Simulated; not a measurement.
# V2Ag2Se2, PBE with spin-orbit coupling: a self-consistent calculation at fixed positions

Program: an electronic-structure code (development build), plane waves with its own PAW datasets. The cell is a known structure type with other elements put in, at an estimated volume. It was generated, and needn't be a real material.

## Input

Lengths are in Å, energies in eV and positions fractional. Keys for the starting density, mixing and convergence are left out.

```yaml
crystal:
  lattice:
    - [4.151735, 0.0, 0.0]
    - [0.0, 4.116337, 0.0]
    - [0.0, 0.0, 6.381839]
  atoms:
    - { symbol: V, position: [0.25, 0.75, 0.105], spin: 2, spin_axis: [0.0, 0.0, 1.0] }
    - { symbol: V, position: [0.75, 0.25, 0.895], spin: -2, spin_axis: [0.0, 0.0, 1.0] }
    - { symbol: Ag, position: [0.25, 0.25, 0.449] }
    - { symbol: Ag, position: [0.75, 0.75, 0.551] }
    - { symbol: Se, position: [0.25, 0.25, 0.873] }
    - { symbol: Se, position: [0.75, 0.75, 0.127] }
kpoints:
  mp_grid: { grid: [4, 5, 3], shift: [0.5, 0.5, 0.5] }
magnetization:
  noncollinear: true
  spin_orbit: true
scf:
  occupations: { method: fermi_dirac }
hamiltonian:
  pseudopotentials: { kind: paw_fr }
  xc: pbe
basis:
  ecutwfc: 420
```

## Result

- Free energy: -31946.2847 eV per cell, -5324.3808 eV per atom (its zero depends on the PAW datasets)
- Energy extrapolated to zero smearing: -31946.2258 eV per cell
- Valence electrons: 96
- k-points at the start of the run: 16
- Spin: spinor wavefunctions
- Total spin moment of the cell: about (0.0, 0.0, 0.0) μB

Electrons near each atom are the smooth valence density's integral over a sphere (radii in Å: V 1.40, Ag 1.40, Se 1.40). The spheres may overlap, only waves up to 11 Å⁻¹ are summed, and the values aren't ionic charges. The spin moments are the program's own, under a smooth weight round each atom that overlaps its neighbours', so an atom can show some of a neighbour's spin and they needn't add up to the total.

| Atom | Electrons | Spin moment (x, y, z), μB |
|---|---|---|
| V 1 | 12.98 | 0.00, 0.00, 0.93 |
| V 2 | 12.98 | 0.00, 0.00, -0.93 |
| Ag 3 | 17.97 | 0.00, 0.00, 0.00 |
| Ag 4 | 17.97 | 0.00, 0.00, 0.00 |
| Se 5 | 15.81 | 0.00, 0.00, -0.03 |
| Se 6 | 15.81 | 0.00, 0.00, 0.03 |

Long-wave Fourier components of the smooth valence density, as its integral over the cell times exp(-iG·r), in electrons:

| h k l | d, Å | Re | Im |
|---|---|---|---|
| 0 0 1 | 6.382 | 5.83 | 0.00 |
| 1 0 1 | 3.480 | -3.17 | 0.00 |
| 1 0 -1 | 3.480 | 3.17 | 0.00 |
| 0 1 1 | 3.459 | 19.4 | 0.00 |
| 0 1 -1 | 3.459 | -19.4 | 0.00 |
| 0 0 2 | 3.191 | 24.9 | 0.00 |
| 1 1 0 | 2.923 | -29.7 | 0.00 |
| 1 -1 0 | 2.923 | 29.7 | 0.00 |
| 1 1 1 | 2.658 | 19.8 | 0.00 |
| 1 1 -1 | 2.658 | 19.8 | 0.00 |
| 1 -1 1 | 2.658 | -19.8 | 0.00 |
| 1 -1 -1 | 2.658 | -19.8 | 0.00 |
| 1 0 2 | 2.530 | 18.3 | 0.00 |
| 1 0 -2 | 2.530 | -18.3 | 0.00 |

This state isn't known to be the ground state.
